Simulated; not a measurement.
# CrCaF5, PBE: a self-consistent calculation at fixed positions

Program: an electronic-structure code (development build), plane waves with its own PAW datasets. The cell is a crystal's, with a point defect. It was generated, and needn't be a real material.

## Input

Lengths are in Å, energies in eV and positions fractional. Keys for the starting density, mixing and convergence are left out.

```yaml
crystal:
  lattice:
    - [2.696462, 4.673357, -0.005821]
    - [-2.677133, 4.662197, 0.032403]
    - [-0.040238, -3.098283, 4.69914]
  atoms:
    - { symbol: Cr, position: [0.003819, 0.989909, 0.993784] }
    - { symbol: Ca, position: [0.476117, 0.512901, 0.494215] }
    - { symbol: F, position: [0.198532, 0.633468, 0.771059] }
    - { symbol: F, position: [0.931165, 0.224205, 0.776807] }
    - { symbol: F, position: [0.642479, 0.911962, 0.778058] }
    - { symbol: F, position: [0.777026, 0.374256, 0.241633] }
    - { symbol: F, position: [0.356065, 0.071265, 0.206904] }
kpoints:
  mp_grid: { grid: [4, 4, 4], shift: [0.0, 0.0, 0.5] }
magnetization:
  spin_polarized: false
scf:
  occupations: { method: fermi_dirac }
  lower_state_search: "off"
hamiltonian:
  pseudopotentials: { kind: paw }
  xc: pbe
basis:
  ecutwfc: 420
```

## Result

- Free energy: -9241.3241 eV per cell, -1320.1892 eV per atom (its zero depends on the PAW datasets)
- Energy extrapolated to zero smearing: -9241.1264 eV per cell
- Valence electrons: 59
- k-points at the start of the run: 32
- Spin: not polarised

Electrons near each atom are the smooth valence density's integral over a sphere (radii in Å: Cr 1.40, Ca 1.40, F 0.96). The spheres may overlap, only waves up to 11 Å⁻¹ are summed, and the values aren't ionic charges.

| Atom | Electrons |
|---|---|
| Cr 1 | 14.21 |
| Ca 2 | 8.38 |
| F 3 | 6.72 |
| F 4 | 6.68 |
| F 5 | 6.71 |
| F 6 | 6.68 |
| F 7 | 6.72 |

Long-wave Fourier components of the smooth valence density, as its integral over the cell times exp(-iG·r), in electrons:

| h k l | d, Å | Re | Im |
|---|---|---|---|
| 0 0 1 | 4.708 | 9.10 | 6.72 |
| 0 1 0 | 4.436 | 7.38 | -4.37 |
| 1 1 -1 | 4.424 | 13.0 | -3.62 |
| 1 0 0 | 4.417 | 4.90 | 1.68 |
| 1 0 -1 | 3.910 | 16.7 | -6.75 |
| 1 1 0 | 3.904 | 15.8 | -4.65 |
| 0 1 -1 | 3.856 | 27.6 | -2.37 |
| 0 1 1 | 2.833 | 8.15 | 0.89 |
| 1 1 -2 | 2.808 | 16.6 | 1.93 |
| 1 0 1 | 2.803 | 13.6 | 6.19 |
| 2 1 -1 | 2.698 | 0.37 | -4.68 |
| 1 2 -1 | 2.688 | 3.57 | 3.03 |
| 1 -1 0 | 2.687 | 1.57 | 4.61 |
| 1 0 -2 | 2.426 | 4.47 | -5.95 |

This state isn't known to be the ground state.
